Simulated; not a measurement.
# Ir4Y2Si4, r2SCAN: a self-consistent calculation at fixed positions

Program: an electronic-structure code (development build), plane waves with its own PAW datasets. The cell is a slab in vacuum. It was generated, and needn't be a real material.

## Input

Lengths are in Å, energies in eV and positions fractional. Keys for the starting density, mixing and convergence are left out.

```yaml
crystal:
  lattice:
    - [4.026353, 0.0, 0.0]
    - [0.01486, 4.1653, 0.0]
    - [0.0, 0.0, 25.81423027]
  atoms:
    - { symbol: Ir, position: [0.693048, 0.197303, 0.52843148] }
    - { symbol: Ir, position: [0.171315, 0.69807, 0.52584972] }
    - { symbol: Ir, position: [0.263015, 0.183926, 0.3744899] }
    - { symbol: Ir, position: [0.666058, 0.604046, 0.67072425] }
    - { symbol: "Y", position: [0.126181, 0.107817, 0.62584583] }
    - { symbol: "Y", position: [0.699458, 0.688059, 0.4194992] }
    - { symbol: Si, position: [0.750823, 0.22274, 0.32927575] }
    - { symbol: Si, position: [0.226574, 0.730804, 0.33700071] }
    - { symbol: Si, position: [0.211082, 0.173578, 0.47261634] }
    - { symbol: Si, position: [0.695471, 0.643306, 0.57249295] }
kpoints:
  mp_grid: { grid: [5, 4, 1], shift: [0.0, 0.5, 0.0] }
magnetization:
  spin_polarized: false
scf:
  occupations: { method: fermi_dirac }
  lower_state_search: "off"
hamiltonian:
  pseudopotentials: { kind: paw }
  xc: r2scan
efield:
  axis: 3
  dipole_correction: true
basis:
  ecutwfc: 500
```

## Result

- Free energy: -58074.3715 eV per cell, -5807.4372 eV per atom (its zero depends on the PAW datasets)
- Energy extrapolated to zero smearing: -58074.2894 eV per cell
- Valence electrons: 106
- k-points at the start of the run: 10
- Spin: not polarised

Electrons near each atom are the smooth valence density's integral over a sphere (radii in Å: Ir 1.40, Y 1.40, Si 1.40). The spheres may overlap, only waves up to 11 Å⁻¹ are summed, and the values aren't ionic charges.

| Atom | Electrons |
|---|---|
| Ir 1 | 16.30 |
| Ir 2 | 16.26 |
| Ir 3 | 16.61 |
| Ir 4 | 15.79 |
| Y 5 | 8.75 |
| Y 6 | 8.88 |
| Si 7 | 3.49 |
| Si 8 | 3.76 |
| Si 9 | 3.74 |
| Si 10 | 4.28 |

Long-wave Fourier components of the smooth valence density, as its integral over the cell times exp(-iG·r), in electrons:

| h k l | d, Å | Re | Im |
|---|---|---|---|
| 0 0 1 | 25.814 | -81.6 | 5.28 |
| 0 0 2 | 12.907 | 29.5 | -5.26 |
| 0 0 3 | 8.605 | 9.15 | 1.97 |
| 0 0 4 | 6.454 | -12.3 | -3.30 |
| 0 0 5 | 5.163 | -7.36 | 13.8 |
| 0 0 6 | 4.302 | 22.9 | -28.1 |
| 0 1 0 | 4.165 | -2.35 | -1.94 |
| 0 1 1 | 4.112 | -9.80 | -6.00 |
| 0 1 -1 | 4.112 | 9.51 | 10.1 |
| 1 0 0 | 4.026 | -2.94 | 0.76 |
| 1 0 1 | 3.978 | -12.3 | 0.16 |
| 1 0 -1 | 3.978 | 13.6 | 1.64 |
| 0 1 2 | 3.964 | 13.4 | 6.05 |
| 0 1 -2 | 3.964 | -5.56 | -8.07 |

This state isn't known to be the ground state.
